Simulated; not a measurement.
# Cr2O4H2, LDA: a self-consistent calculation at fixed positions

Program: an electronic-structure code (development build), plane waves with its own PAW datasets. The cell is strained, with displaced atoms. It was generated, and needn't be a real material.

## Input

Lengths are in Å, energies in eV and positions fractional. Keys for the starting density, mixing and convergence are left out.

```yaml
crystal:
  lattice:
    - [4.767244, -0.002009, -0.000672]
    - [-0.001775, 4.214003, 0.016107]
    - [-0.000409, 0.011089, 2.880273]
  atoms:
    - { symbol: Cr, position: [0.004592, 0.265305, 0.996332], spin: 3, spin_axis: [0.44714, 0.00326, 0.89446] }
    - { symbol: Cr, position: [0.511925, 0.728259, 0.521545], spin: 3, spin_axis: [0.44729, -0.00363, -0.89438] }
    - { symbol: O, position: [0.34983, 0.492106, 0.016658] }
    - { symbol: O, position: [0.819707, 0.481627, 0.518024] }
    - { symbol: O, position: [0.652676, 0.030607, 0.985728] }
    - { symbol: O, position: [0.129848, 0.968742, 0.499895] }
    - { symbol: H, position: [0.465978, 0.173329, 0.996712] }
    - { symbol: H, position: [0.982178, 0.783049, 0.485558] }
kpoints:
  mp_grid: { grid: [4, 4, 6], shift: [0.0, 0.0, 0.5] }
magnetization:
  noncollinear: true
  spin_orbit: false
scf:
  occupations: { method: fermi_dirac }
hamiltonian:
  pseudopotentials: { kind: paw }
  xc: lda
basis:
  ecutwfc: 420
```

## Result

- Free energy: -8900.4728 eV per cell, -1112.5591 eV per atom (its zero depends on the PAW datasets)
- Energy extrapolated to zero smearing: -8900.4672 eV per cell
- Valence electrons: 54
- k-points at the start of the run: 48
- Spin: spinor wavefunctions
- Total spin moment of the cell: about (0.0, 0.0, 0.0) μB

Electrons near each atom are the smooth valence density's integral over a sphere (radii in Å: Cr 1.40, O 0.95, H 0.66). The spheres may overlap, only waves up to 11 Å⁻¹ are summed, and the values aren't ionic charges. The spin moments are the program's own, under a smooth weight round each atom that overlaps its neighbours', so an atom can show some of a neighbour's spin and they needn't add up to the total.

| Atom | Electrons | Spin moment (x, y, z), μB |
|---|---|---|
| Cr 1 | 14.55 | 0.00, 0.01, 2.30 |
| Cr 2 | 14.58 | 0.00, -0.01, -2.30 |
| O 3 | 5.80 | 0.00, 0.00, -0.13 |
| O 4 | 5.83 | 0.00, 0.00, 0.07 |
| O 5 | 5.86 | 0.00, 0.00, -0.09 |
| O 6 | 5.85 | 0.00, 0.00, 0.15 |
| H 7 | 0.88 | 0.00, 0.00, -0.02 |
| H 8 | 0.91 | 0.00, 0.00, 0.00 |

Long-wave Fourier components of the smooth valence density, as the integral over the cell of the density times exp(-iG·r), in electrons:

| h k l | d, Å | Re | Im |
|---|---|---|---|
| 1 0 0 | 4.767 | -0.25 | 1.47 |
| 0 1 0 | 4.214 | -2.30 | -0.82 |
| 1 -1 0 | 3.159 | 0.96 | 16.9 |
| 1 1 0 | 3.156 | 2.07 | -17.1 |
| 0 0 1 | 2.880 | 0.07 | 1.83 |
| 1 0 -1 | 2.466 | 7.67 | -0.90 |
| 1 0 1 | 2.465 | 5.51 | -2.35 |
| 0 1 1 | 2.386 | -0.37 | -17.4 |
| 2 0 0 | 2.384 | 11.4 | -2.25 |
| 0 1 -1 | 2.369 | 1.11 | -17.5 |
| 1 -1 -1 | 2.135 | -1.77 | 11.0 |
| 1 1 1 | 2.133 | -1.26 | 10.2 |
| 1 -1 1 | 2.122 | -3.25 | 10.1 |
| 1 1 -1 | 2.122 | -4.27 | 10.9 |

This state isn't known to be the ground state.
